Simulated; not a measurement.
# Cs2MoCl6, r2SCAN: a self-consistent calculation at fixed positions

Program: an electronic-structure code (development build), plane waves with its own PAW datasets. The cell is a slab in vacuum. It was generated, and needn't be a real material.

## Input

Lengths are in Å, energies in eV and positions fractional. Keys for the starting density, mixing and convergence are left out.

```yaml
crystal:
  lattice:
    - [7.195159, 0.0, 0.0]
    - [-3.596398, 6.247458, 0.0]
    - [0.0, 0.0, 19.92522242]
  atoms:
    - { symbol: Cs, position: [0.483845, 0.482039, 0.57340501] }
    - { symbol: Cs, position: [0.838349, 0.163359, 0.42659499] }
    - { symbol: Mo, position: [0.159552, 0.819081, 0.49828145] }
    - { symbol: Cl, position: [0.305751, 0.137622, 0.42722479] }
    - { symbol: Cl, position: [0.871835, 0.690001, 0.43109438] }
    - { symbol: Cl, position: [0.015714, 0.533157, 0.56430915] }
    - { symbol: Cl, position: [0.454374, 0.974106, 0.57049907] }
    - { symbol: Cl, position: [0.001066, 0.996726, 0.56373222] }
    - { symbol: Cl, position: [0.328686, 0.682848, 0.43116383] }
kpoints:
  mp_grid: { grid: [3, 3, 1], shift: [0.0, 0.0, 0.0] }
magnetization:
  spin_polarized: false
scf:
  occupations: { method: cold, width: 0.0112 }
  lower_state_search: "off"
hamiltonian:
  pseudopotentials: { kind: paw }
  xc: r2scan
efield:
  axis: 3
  dipole_correction: true
  amplitude: 0.035
basis:
  ecutwfc: 500
```

## Result

- Free energy: -22854.5731 eV per cell, -2539.3970 eV per atom (its zero depends on the PAW datasets)
- Energy extrapolated to zero smearing: -22854.5727 eV per cell
- Valence electrons: 74
- k-points at the start of the run: 5
- Spin: not polarised

Electrons near each atom are the smooth valence density's integral over a sphere (radii in Å: Cs 1.40, Mo 1.40, Cl 1.28). The spheres may overlap, only waves up to 11 Å⁻¹ are summed, and the values aren't ionic charges.

| Atom | Electrons |
|---|---|
| Cs 1 | 6.68 |
| Cs 2 | 6.68 |
| Mo 3 | 12.80 |
| Cl 4 | 6.25 |
| Cl 5 | 6.33 |
| Cl 6 | 6.34 |
| Cl 7 | 6.28 |
| Cl 8 | 6.24 |
| Cl 9 | 6.28 |

Long-wave Fourier components of the smooth valence density, as the integral over the cell of the density times exp(-iG·r), in electrons:

| h k l | d, Å | Re | Im |
|---|---|---|---|
| 0 0 1 | 19.925 | -67.1 | -0.64 |
| 0 0 2 | 9.963 | 48.7 | 0.96 |
| 0 0 3 | 6.642 | -25.0 | -0.81 |
| 0 1 0 | 6.247 | 7.26 | 13.1 |
| 1 0 0 | 6.236 | 8.73 | -14.0 |
| 1 -1 0 | 6.235 | -6.81 | -11.7 |
| 0 1 1 | 5.961 | -7.29 | -14.4 |
| 0 1 -1 | 5.961 | -6.54 | -11.3 |
| 1 0 1 | 5.951 | -7.96 | 11.6 |
| 1 0 -1 | 5.951 | -9.28 | 15.2 |
| 1 -1 1 | 5.950 | 7.21 | 12.2 |
| 1 -1 -1 | 5.950 | 6.22 | 10.5 |
| 0 1 2 | 5.293 | 6.46 | 14.5 |
| 0 1 -2 | 5.293 | 5.50 | 9.66 |

This state isn't known to be the ground state.
